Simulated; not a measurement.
# CaMg3, PBE: a self-consistent calculation at fixed positions

Program: an electronic-structure code (development build), plane waves with its own PAW datasets. The cell is a known structure type with other elements put in, then strained and with its atoms displaced. It was generated, and needn't be a real material.

## Input

Lengths are in Å, energies in eV and positions fractional. Keys for the starting density, mixing and convergence are left out.

```yaml
crystal:
  lattice:
    - [0.033919, 4.594093, 0.031989]
    - [4.966719, 0.033919, 0.106343]
    - [2.397288, 2.283013, -4.50953]
  atoms:
    - { symbol: Ca, position: [0.985157, 0.048735, 0.001438] }
    - { symbol: Mg, position: [0.463405, 0.45867, 0.015518] }
    - { symbol: Mg, position: [0.241841, 0.747132, 0.497761] }
    - { symbol: Mg, position: [0.728939, 0.261994, 0.502196] }
kpoints:
  mp_grid: { grid: [4, 4, 4], shift: [0.5, 0.5, 0.5] }
magnetization:
  spin_polarized: false
scf:
  occupations: { method: fermi_dirac }
  lower_state_search: "off"
hamiltonian:
  pseudopotentials: { kind: paw }
  xc: pbe
basis:
  ecutwfc: 420
```

## Result

- Free energy: -7588.1090 eV per cell, -1897.0273 eV per atom (its zero depends on the PAW datasets)
- Energy extrapolated to zero smearing: -7588.0687 eV per cell
- Valence electrons: 40
- k-points at the start of the run: 32
- Spin: not polarised

Electrons near each atom are the smooth valence density's integral over a sphere (radii in Å: Ca 1.40, Mg 1.40). The spheres may overlap, only waves up to 11 Å⁻¹ are summed, and the values aren't ionic charges.

| Atom | Electrons |
|---|---|
| Ca 1 | 8.49 |
| Mg 2 | 8.86 |
| Mg 3 | 8.85 |
| Mg 4 | 8.87 |

Long-wave Fourier components of the smooth valence density, as its integral over the cell times exp(-iG·r), in electrons:

| h k l | d, Å | Re | Im |
|---|---|---|---|
| 0 0 1 | 4.575 | -0.95 | -0.89 |
| 0 1 0 | 4.445 | -1.82 | -4.33 |
| 0 1 1 | 4.285 | -0.30 | -3.59 |
| 1 0 0 | 4.127 | -1.57 | -1.25 |
| 1 0 1 | 4.083 | -0.64 | -0.45 |
| 1 1 1 | 3.394 | -2.09 | 0.57 |
| 1 -1 0 | 3.348 | -1.69 | 0.35 |
| 1 1 0 | 2.779 | 24.7 | 3.00 |
| 1 -1 1 | 2.728 | 24.8 | 2.70 |
| 1 -1 -1 | 2.677 | 24.5 | 4.02 |
| 1 1 2 | 2.676 | 24.6 | 1.66 |
| 0 1 -1 | 2.651 | -0.98 | -3.78 |
| 1 0 -1 | 2.557 | -0.61 | -1.52 |
| 0 1 2 | 2.549 | -2.83 | -1.90 |

This state isn't known to be the ground state.
